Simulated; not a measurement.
# F12V2Hf2, PBE +U: a self-consistent calculation at fixed positions

Program: an electronic-structure code (development build), plane waves with its own PAW datasets. The cell matches entry 1532184 of the Crystallography Open Database, at 1.015 times its volume per atom.

## Input

Lengths are in Å, energies in eV and positions fractional. Keys for the starting density, mixing and convergence are left out.

```yaml
crystal:
  lattice:
    - [4.04119809, 4.04119809, 8.08239618]
    - [-4.04119809, 4.04119809, 0.0]
    - [4.04119809, 4.04119809, 0.0]
  atoms:
    - { symbol: F, position: [0.24491, 0.0, 0.75509] }
    - { symbol: F, position: [0.74491, 0.5, 0.75509] }
    - { symbol: F, position: [0.25509, 0.5, 0.24491] }
    - { symbol: F, position: [0.75509, 0.0, 0.24491] }
    - { symbol: F, position: [0.0, 0.75509, 0.24491] }
    - { symbol: F, position: [0.5, 0.25509, 0.24491] }
    - { symbol: F, position: [0.0, 0.24491, 0.75509] }
    - { symbol: F, position: [0.5, 0.74491, 0.75509] }
    - { symbol: F, position: [0.0, 0.24491, 0.24491] }
    - { symbol: F, position: [0.5, 0.74491, 0.24491] }
    - { symbol: F, position: [0.0, 0.75509, 0.75509] }
    - { symbol: F, position: [0.5, 0.25509, 0.75509] }
    - { symbol: V, position: [0.0, 0.5, 0.5], spin: 2.0 }
    - { symbol: V, position: [0.5, 0.0, 0.5], spin: -2.0 }
    - { symbol: Hf, position: [0.0, 0.0, 0.0] }
    - { symbol: Hf, position: [0.5, 0.5, 0.0] }
kpoints:
  mp_grid: { grid: [3, 3, 4], shift: [0.0, 0.5, 0.5] }
magnetization:
  spin_polarized: true
scf:
  occupations: { method: methfessel_paxton, width: 0.0462 }
hamiltonian:
  pseudopotentials: { kind: paw }
  xc: pbe
  hubbard:
    projectors: all-electron-ortho-atomic
    sites: [{ species: V, l: d, u_eff: 4.28 }]
basis:
  ecutwfc: 420
```

## Result

- Free energy: -46985.1905 eV per cell, -2936.5744 eV per atom (its zero depends on the PAW datasets)
- Energy extrapolated to zero smearing: -46985.1905 eV per cell
- Valence electrons: 162
- k-points at the start of the run: 12
- Spin: collinear
- Total spin moment of the cell: about 0.0 μB

Electrons near each atom are the smooth valence density's integral over a sphere (radii in Å: F 0.96, V 1.40, Hf 1.40). The spheres may overlap, only waves up to 11 Å⁻¹ are summed, and the values aren't ionic charges. The spin moments are the program's own, from other spheres that don't overlap.

| Atom | Electrons | Spin moment, μB |
|---|---|---|
| F 1 | 6.78 | 0.00 |
| F 2 | 6.78 | 0.00 |
| F 3 | 6.78 | 0.00 |
| F 4 | 6.78 | 0.00 |
| F 5 | 6.78 | 0.01 |
| F 6 | 6.78 | -0.01 |
| F 7 | 6.78 | 0.01 |
| F 8 | 6.78 | -0.01 |
| F 9 | 6.78 | 0.01 |
| F 10 | 6.78 | -0.01 |
| F 11 | 6.78 | 0.01 |
| F 12 | 6.78 | -0.01 |
| V 13 | 12.23 | 2.25 |
| V 14 | 12.23 | -2.25 |
| Hf 15 | 24.66 | 0.00 |
| Hf 16 | 24.66 | 0.00 |

Long-wave Fourier components of the smooth valence density, as its integral over the cell times exp(-iG·r), in electrons:

| h k l | d, Å | Re | Im |
|---|---|---|---|
| 0 0 1 | 4.666 | 24.1 | 0.00 |
| 1 1 0 | 4.666 | 24.1 | 0.00 |
| 1 -1 0 | 4.666 | 24.1 | 0.00 |
| 2 0 1 | 4.666 | 24.1 | 0.00 |
| 1 1 1 | 4.041 | 84.4 | 0.00 |
| 1 -1 1 | 4.041 | 84.4 | 0.00 |
| 2 0 0 | 4.041 | 84.4 | 0.00 |
| 0 2 0 | 2.858 | 28.3 | 0.00 |
| 1 1 -1 | 2.858 | 28.3 | 0.00 |
| 1 -1 -1 | 2.858 | 28.3 | 0.00 |
| 2 0 2 | 2.858 | 28.3 | 0.00 |
| 3 1 1 | 2.858 | 28.3 | 0.00 |
| 3 -1 1 | 2.858 | 28.3 | 0.00 |
| 0 2 1 | 2.437 | 14.9 | 0.00 |

This state isn't known to be the ground state.
